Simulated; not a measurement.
# LaRu3, r2SCAN: a self-consistent calculation at fixed positions

Program: an electronic-structure code (development build), plane waves with its own PAW datasets. The cell is a known structure type with other elements put in, then strained and with its atoms displaced. It was generated, and needn't be a real material.

## Input

Lengths are in Å, energies in eV and positions fractional. Keys for the starting density, mixing and convergence are left out.

```yaml
crystal:
  lattice:
    - [4.17028, -0.000185, -0.020304]
    - [-0.000185, 4.156939, 0.006337]
    - [-0.020304, 0.006337, 4.14668]
  atoms:
    - { symbol: La, position: [0.996602, 0.988345, 0.005801] }
    - { symbol: Ru, position: [0.016617, 0.499994, 0.499054] }
    - { symbol: Ru, position: [0.504373, 0.001154, 0.488593] }
    - { symbol: Ru, position: [0.480008, 0.494319, 0.000887] }
kpoints:
  mp_grid: { grid: [4, 4, 4], shift: [0.0, 0.0, 0.0] }
magnetization:
  spin_polarized: false
scf:
  occupations: { method: cold, width: 0.0192 }
  lower_state_search: "off"
hamiltonian:
  pseudopotentials: { kind: paw }
  xc: r2scan
basis:
  ecutwfc: 500
```

## Result

- Free energy: -23934.8373 eV per cell, -5983.7093 eV per atom (its zero depends on the PAW datasets)
- Energy extrapolated to zero smearing: -23934.8374 eV per cell
- Valence electrons: 59
- k-points at the start of the run: 36
- Spin: not polarised

Electrons near each atom are the smooth valence density's integral over a sphere (radii in Å: La 1.40, Ru 1.40). The spheres may overlap, only waves up to 11 Å⁻¹ are summed, and the values aren't ionic charges.

| Atom | Electrons |
|---|---|
| La 1 | 8.59 |
| Ru 2 | 15.08 |
| Ru 3 | 15.07 |
| Ru 4 | 15.07 |

Long-wave Fourier components of the smooth valence density, as its integral over the cell times exp(-iG·r), in electrons:

| h k l | d, Å | Re | Im |
|---|---|---|---|
| 1 0 0 | 4.170 | -5.80 | -2.34 |
| 0 1 0 | 4.157 | -5.84 | -0.06 |
| 0 0 1 | 4.146 | -5.81 | -1.25 |
| 1 0 -1 | 2.955 | -5.51 | -0.92 |
| 1 -1 0 | 2.944 | -5.59 | 1.85 |
| 1 1 0 | 2.944 | -5.68 | 3.24 |
| 0 1 1 | 2.940 | -5.57 | -0.70 |
| 0 1 -1 | 2.931 | -5.57 | 0.73 |
| 1 0 1 | 2.926 | -5.48 | 0.16 |
| 1 -1 -1 | 2.411 | 25.2 | -0.85 |
| 1 1 -1 | 2.406 | 25.0 | -0.06 |
| 1 1 1 | 2.395 | 25.0 | 0.86 |
| 1 -1 1 | 2.390 | 24.9 | 0.08 |
| 2 0 0 | 2.085 | 19.7 | -0.07 |

This state isn't known to be the ground state.
